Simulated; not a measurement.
# Ge2La2, a composed functional: a self-consistent calculation at fixed positions

Program: an electronic-structure code (development build), plane waves with its own PAW datasets. The cell is a known structure type with other elements put in, at an estimated volume, with no exact symmetry. It was generated, and needn't be a real material.

## Input

Lengths are in Å, energies in eV and positions fractional. Keys for the starting density, mixing and convergence are left out.

```yaml
crystal:
  lattice:
    - [-4.30234505, -0.08878332, 0.09275958]
    - [-0.10422445, -5.01795878, -0.01423837]
    - [-0.07593565, 2.52572319, 5.81542902]
  atoms:
    - { symbol: Ge, position: [0.753691, 0.07742, 0.132948] }
    - { symbol: Ge, position: [0.249189, 0.943656, 0.866329] }
    - { symbol: La, position: [0.746203, 0.355112, 0.719602] }
    - { symbol: La, position: [0.236306, 0.656984, 0.269908] }
kpoints:
  mp_grid: { grid: [4, 4, 3], shift: [0.0, 0.0, 0.0] }
magnetization:
  spin_polarized: false
scf:
  occupations: { method: fermi_dirac }
  lower_state_search: "off"
hamiltonian:
  pseudopotentials: { kind: paw }
  xc: { exchange: rpbe, correlation: lda }
basis:
  ecutwfc: 420
```

## Result

- Free energy: -21324.9301 eV per cell, -5331.2325 eV per atom (its zero depends on the PAW datasets)
- Energy extrapolated to zero smearing: -21324.8624 eV per cell
- Valence electrons: 50
- k-points at the start of the run: 26
- Spin: not polarised

Electrons near each atom are the smooth valence density's integral over a sphere (radii in Å: Ge 1.40, La 1.40). The spheres may overlap, only waves up to 11 Å⁻¹ are summed, and the values aren't ionic charges.

| Atom | Electrons |
|---|---|
| Ge 1 | 12.92 |
| Ge 2 | 12.92 |
| La 3 | 8.16 |
| La 4 | 8.16 |

Long-wave Fourier components of the smooth valence density, as its integral over the cell times exp(-iG·r), in electrons:

| h k l | d, Å | Re | Im |
|---|---|---|---|
| 0 0 1 | 5.804 | 14.3 | -0.05 |
| 0 1 -1 | 4.615 | 11.8 | -0.79 |
| 0 1 0 | 4.592 | 13.5 | -1.12 |
| 1 0 0 | 4.296 | 0.70 | 0.02 |
| 1 0 1 | 3.528 | 5.99 | -1.01 |
| 1 0 -1 | 3.383 | -5.94 | 0.38 |
| 1 1 0 | 3.228 | 15.6 | -0.52 |
| 1 1 -1 | 3.178 | -14.2 | 0.72 |
| 1 -1 1 | 3.112 | 14.0 | 1.22 |
| 0 1 -2 | 3.074 | 12.6 | -1.12 |
| 1 -1 0 | 3.054 | -14.5 | -1.07 |
| 0 1 1 | 3.053 | 13.2 | -0.42 |
| 0 0 2 | 2.902 | -9.30 | -0.48 |
| 1 1 1 | 2.562 | 19.5 | -1.08 |

This state isn't known to be the ground state.
